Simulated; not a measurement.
# NiAl15N16, PBE +U: a self-consistent calculation at fixed positions

Program: an electronic-structure code (development build), plane waves with its own PAW datasets. The cell is a crystal's, with a point defect. It was generated, and needn't be a real material.

## Input

Lengths are in Å, energies in eV and positions fractional. Keys for the starting density, mixing and convergence are left out.

```yaml
crystal:
  lattice:
    - [6.30555056, 0.0, 0.0]
    - [-3.15277528, 5.46076697, 0.0]
    - [0.0, 0.0, 10.18346416]
  atoms:
    - { symbol: Ni, position: [0.166666667, 0.833333333, 0.0], spin: 3.0 }
    - { symbol: Al, position: [0.166666667, 0.833333333, 0.5] }
    - { symbol: Al, position: [0.166666667, 0.333333333, 0.0] }
    - { symbol: Al, position: [0.166666667, 0.333333333, 0.5] }
    - { symbol: Al, position: [0.666666667, 0.833333333, 0.0] }
    - { symbol: Al, position: [0.666666667, 0.833333333, 0.5] }
    - { symbol: Al, position: [0.666666667, 0.333333333, 0.0] }
    - { symbol: Al, position: [0.666666667, 0.333333333, 0.5] }
    - { symbol: Al, position: [0.333333333, 0.666666667, 0.25] }
    - { symbol: Al, position: [0.333333333, 0.666666667, 0.75] }
    - { symbol: Al, position: [0.333333333, 0.166666667, 0.25] }
    - { symbol: Al, position: [0.333333333, 0.166666667, 0.75] }
    - { symbol: Al, position: [0.833333333, 0.666666667, 0.25] }
    - { symbol: Al, position: [0.833333333, 0.666666667, 0.75] }
    - { symbol: Al, position: [0.833333333, 0.166666667, 0.25] }
    - { symbol: Al, position: [0.833333333, 0.166666667, 0.75] }
    - { symbol: "N", position: [0.166666667, 0.833333333, 0.195997451] }
    - { symbol: "N", position: [0.166666667, 0.833333333, 0.6895] }
    - { symbol: "N", position: [0.166666667, 0.333333333, 0.1895] }
    - { symbol: "N", position: [0.166666667, 0.333333333, 0.6895] }
    - { symbol: "N", position: [0.666666667, 0.833333333, 0.1895] }
    - { symbol: "N", position: [0.666666667, 0.833333333, 0.6895] }
    - { symbol: "N", position: [0.666666667, 0.333333333, 0.1895] }
    - { symbol: "N", position: [0.666666667, 0.333333333, 0.6895] }
    - { symbol: "N", position: [0.333333333, 0.666666667, 0.4395] }
    - { symbol: "N", position: [0.339071894, 0.660928106, 0.937416903] }
    - { symbol: "N", position: [0.333333333, 0.166666667, 0.4395] }
    - { symbol: "N", position: [0.339071894, 0.178143787, 0.937416903] }
    - { symbol: "N", position: [0.833333333, 0.666666667, 0.4395] }
    - { symbol: "N", position: [0.821856213, 0.660928106, 0.937416903] }
    - { symbol: "N", position: [0.833333333, 0.166666667, 0.4395] }
    - { symbol: "N", position: [0.833333333, 0.166666667, 0.9395] }
kpoints:
  mp_grid: { grid: [4, 4, 2], shift: [0.0, 0.0, 0.5] }
magnetization:
  spin_polarized: true
scf:
  occupations: { method: fermi_dirac, width: 0.0689 }
hamiltonian:
  pseudopotentials: { kind: paw }
  xc: pbe
  hubbard:
    projectors: all-electron-ortho-atomic
    sites: [{ species: Ni, l: d, u_eff: 6.1 }]
basis:
  ecutwfc: 420
```

## Result

- Free energy: -20082.6189 eV per cell, -627.5818 eV per atom (its zero depends on the PAW datasets)
- Energy extrapolated to zero smearing: -20082.6188 eV per cell
- Valence electrons: 143
- k-points at the start of the run: 5
- Spin: collinear
- Total spin moment of the cell: about 3.0 μB

Electrons near each atom are the smooth valence density's integral over a sphere (radii in Å: Ni 1.38, Al 1.40, N 1.02). The spheres may overlap, only waves up to 11 Å⁻¹ are summed, and the values aren't ionic charges. The spin moments are the program's own, from other spheres that don't overlap.

| Atom | Electrons | Spin moment, μB |
|---|---|---|
| Ni 1 | 17.81 | 1.74 |
| Al 2 | 3.20 | 0.00 |
| Al 3 | 3.29 | 0.00 |
| Al 4 | 3.20 | 0.00 |
| Al 5 | 3.29 | 0.00 |
| Al 6 | 3.20 | 0.00 |
| Al 7 | 3.29 | 0.00 |
| Al 8 | 3.20 | 0.00 |
| Al 9 | 3.25 | 0.00 |
| Al 10 | 3.25 | 0.00 |
| Al 11 | 3.25 | 0.00 |
| Al 12 | 3.25 | 0.00 |
| Al 13 | 3.25 | 0.00 |
| Al 14 | 3.25 | 0.00 |
| Al 15 | 3.21 | 0.00 |
| Al 16 | 3.21 | 0.00 |
| N 17 | 5.06 | 0.17 |
| N 18 | 5.11 | 0.01 |
| N 19 | 5.12 | 0.00 |
| N 20 | 5.12 | 0.01 |
| N 21 | 5.12 | 0.00 |
| N 22 | 5.12 | 0.01 |
| N 23 | 5.12 | 0.00 |
| N 24 | 5.12 | 0.01 |
| N 25 | 5.12 | 0.01 |
| N 26 | 5.07 | 0.18 |
| N 27 | 5.12 | 0.01 |
| N 28 | 5.07 | 0.18 |
| N 29 | 5.12 | 0.01 |
| N 30 | 5.07 | 0.18 |
| N 31 | 5.12 | 0.00 |
| N 32 | 5.12 | 0.00 |

Eigenvalues of the Hubbard occupation matrices (spin up; spin down):

- Ni 1 3d: 0.99 0.99 0.99 1.00 1.00; 0.39 0.39 0.45 1.00 1.00

Long-wave Fourier components of the smooth valence density, as its integral over the cell times exp(-iG·r), in electrons:

| h k l | d, Å | Re | Im |
|---|---|---|---|
| 0 0 1 | 10.184 | 14.6 | 0.11 |
| 0 1 0 | 5.461 | 6.63 | 12.1 |
| 1 0 0 | 5.461 | 6.63 | -12.1 |
| 1 -1 0 | 5.461 | -6.63 | -12.1 |
| 0 0 2 | 5.092 | 13.8 | 0.52 |
| 0 1 1 | 4.812 | 6.64 | 11.6 |
| 0 1 -1 | 4.812 | 6.41 | 12.1 |
| 1 0 1 | 4.812 | 6.41 | -12.1 |
| 1 0 -1 | 4.812 | 6.64 | -11.6 |
| 1 -1 1 | 4.812 | -6.64 | -11.6 |
| 1 -1 -1 | 4.812 | -6.41 | -12.1 |
| 1 0 2 | 3.724 | 6.50 | -11.6 |
| 1 0 -2 | 3.724 | 6.33 | -11.1 |
| 1 -1 2 | 3.724 | -6.33 | -11.1 |

This state isn't known to be the ground state.
